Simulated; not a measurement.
# F6MnCs2Na, RPBE with spin-orbit coupling: a self-consistent calculation at fixed positions

Program: an electronic-structure code (development build), plane waves with its own PAW datasets. The cell is a known structure type with other elements put in, at an estimated volume. It was generated, and needn't be a real material.

## Input

Lengths are in Å, energies in eV and positions fractional. Keys for the starting density, mixing and convergence are left out.

```yaml
crystal:
  lattice:
    - [0.0, 5.943925, 0.0]
    - [5.943925, 0.0, 0.0]
    - [2.971963, 2.971963, -4.351174]
  atoms:
    - { symbol: F, position: [0.231, 0.231, 0.538] }
    - { symbol: F, position: [0.769, 0.769, 0.462] }
    - { symbol: Mn, position: [0.0, 0.0, 0.0] }
    - { symbol: Cs, position: [0.75, 0.25, 0.5] }
    - { symbol: Cs, position: [0.25, 0.75, 0.5] }
    - { symbol: F, position: [0.221, 0.221, 0.0] }
    - { symbol: F, position: [0.221, 0.779, 0.0] }
    - { symbol: F, position: [0.779, 0.779, 0.0] }
    - { symbol: F, position: [0.779, 0.221, 0.0] }
    - { symbol: Na, position: [0.5, 0.5, 0.0] }
kpoints:
  mp_grid: { grid: [4, 4, 4], shift: [0.0, 0.0, 0.5] }
magnetization:
  noncollinear: true
  spin_orbit: true
scf:
  occupations: { method: gaussian, width: 0.0105 }
hamiltonian:
  pseudopotentials: { kind: paw_fr }
  xc: rpbe
basis:
  ecutwfc: 420
```

## Result

- Free energy: -21632.1639 eV per cell, -2163.2164 eV per atom (its zero depends on the PAW datasets)
- Energy extrapolated to zero smearing: -21632.1638 eV per cell
- Valence electrons: 84
- k-points at the start of the run: 64 (the crystal's symmetry wasn't imposed)
- Spin: spinor wavefunctions, with every site's spin moment under 0.01 μB

Electrons near each atom are the smooth valence density's integral over a sphere (radii in Å: F 0.96, Mn 1.40, Cs 1.40, Na 1.40). The spheres may overlap, only waves up to 11 Å⁻¹ are summed, and the values aren't ionic charges.

| Atom | Electrons |
|---|---|
| F 1 | 6.71 |
| F 2 | 6.71 |
| Mn 3 | 15.63 |
| Cs 4 | 6.77 |
| Cs 5 | 6.77 |
| F 6 | 6.75 |
| F 7 | 6.75 |
| F 8 | 6.75 |
| F 9 | 6.75 |
| Na 10 | 8.33 |

Long-wave Fourier components of the smooth valence density, as its integral over the cell times exp(-iG·r), in electrons:

| h k l | d, Å | Re | Im |
|---|---|---|---|
| 0 1 1 | 4.908 | 11.1 | 0.00 |
| 1 0 1 | 4.908 | 11.1 | 0.00 |
| 0 1 0 | 4.908 | 11.1 | 0.00 |
| 1 0 0 | 4.908 | 11.1 | 0.00 |
| 0 0 1 | 4.351 | 22.2 | 0.00 |
| 1 -1 0 | 4.203 | 22.8 | 0.00 |
| 1 1 1 | 4.203 | 22.8 | 0.00 |
| 1 1 2 | 3.023 | 13.0 | 0.00 |
| 1 -1 1 | 3.023 | 13.0 | 0.00 |
| 1 -1 -1 | 3.023 | 13.0 | 0.00 |
| 1 1 0 | 3.023 | 13.0 | 0.00 |
| 0 2 1 | 2.972 | 13.2 | 0.00 |
| 2 0 1 | 2.972 | 13.2 | 0.00 |
| 0 1 2 | 2.607 | 3.22 | 0.00 |

A later search on this cell and these settings reached a state 180 meV per atom lower, so the state above isn't the ground state.
